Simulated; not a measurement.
# Ir3B2Li, a composed functional: a self-consistent calculation at fixed positions

Program: an electronic-structure code (development build), plane waves with its own PAW datasets. The cell is a known structure type with other elements put in, at an estimated volume. It was generated, and needn't be a real material.

## Input

Lengths are in Å, energies in eV and positions fractional. Keys for the starting density, mixing and convergence are left out.

```yaml
crystal:
  lattice:
    - [2.429342, 4.207741, 0.0]
    - [-2.429342, 4.207741, 0.0]
    - [0.0, 0.0, 3.011678]
  atoms:
    - { symbol: Ir, position: [0.5, 0.5, 0.5] }
    - { symbol: Ir, position: [0.5, 0.0, 0.5] }
    - { symbol: Ir, position: [0.0, 0.5, 0.5] }
    - { symbol: B, position: [0.3333, 0.3334, 0.0] }
    - { symbol: B, position: [0.6666, 0.6667, 0.0] }
    - { symbol: Li, position: [0.0, 0.0, 0.0] }
kpoints:
  mp_grid: { grid: [4, 4, 6], shift: [0.0, 0.0, 0.5] }
magnetization:
  spin_polarized: false
scf:
  occupations: { method: fermi_dirac, width: 0.0625 }
  lower_state_search: "off"
hamiltonian:
  pseudopotentials: { kind: paw }
  xc: { exchange: { slater: 0.52, rpbe: 0.48 }, correlation: lyp }
basis:
  ecutwfc: 420
```

## Result

- Free energy: -35720.1346 eV per cell, -5953.3558 eV per atom (its zero depends on the PAW datasets)
- Energy extrapolated to zero smearing: -35720.1159 eV per cell
- Valence electrons: 60
- k-points at the start of the run: 21
- Spin: not polarised

Electrons near each atom are the smooth valence density's integral over a sphere (radii in Å: Ir 1.40, B 1.15, Li 1.40). The spheres may overlap, only waves up to 11 Å⁻¹ are summed, and the values aren't ionic charges.

| Atom | Electrons |
|---|---|
| Ir 1 | 17.18 |
| Ir 2 | 17.17 |
| Ir 3 | 17.17 |
| B 4 | 3.98 |
| B 5 | 3.98 |
| Li 6 | 3.03 |

Long-wave Fourier components of the smooth valence density, as its integral over the cell times exp(-iG·r), in electrons:

| h k l | d, Å | Re | Im |
|---|---|---|---|
| 0 1 0 | 4.208 | -12.5 | 0.00 |
| 1 0 0 | 4.208 | -12.5 | 0.00 |
| 1 1 0 | 4.208 | -12.5 | 0.00 |
| 0 0 1 | 3.012 | -25.3 | 0.00 |
| 0 1 1 | 2.449 | 8.49 | 0.00 |
| 0 1 -1 | 2.449 | 8.49 | 0.00 |
| 1 0 1 | 2.449 | 8.49 | 0.00 |
| 1 0 -1 | 2.449 | 8.49 | 0.00 |
| 1 1 1 | 2.449 | 8.49 | 0.00 |
| 1 1 -1 | 2.449 | 8.49 | 0.00 |
| 1 -1 0 | 2.429 | -4.37 | 0.00 |
| 1 2 0 | 2.429 | -4.37 | 0.00 |
| 2 1 0 | 2.429 | -4.37 | 0.00 |
| 0 2 0 | 2.104 | 19.5 | 0.00 |

This state isn't known to be the ground state.
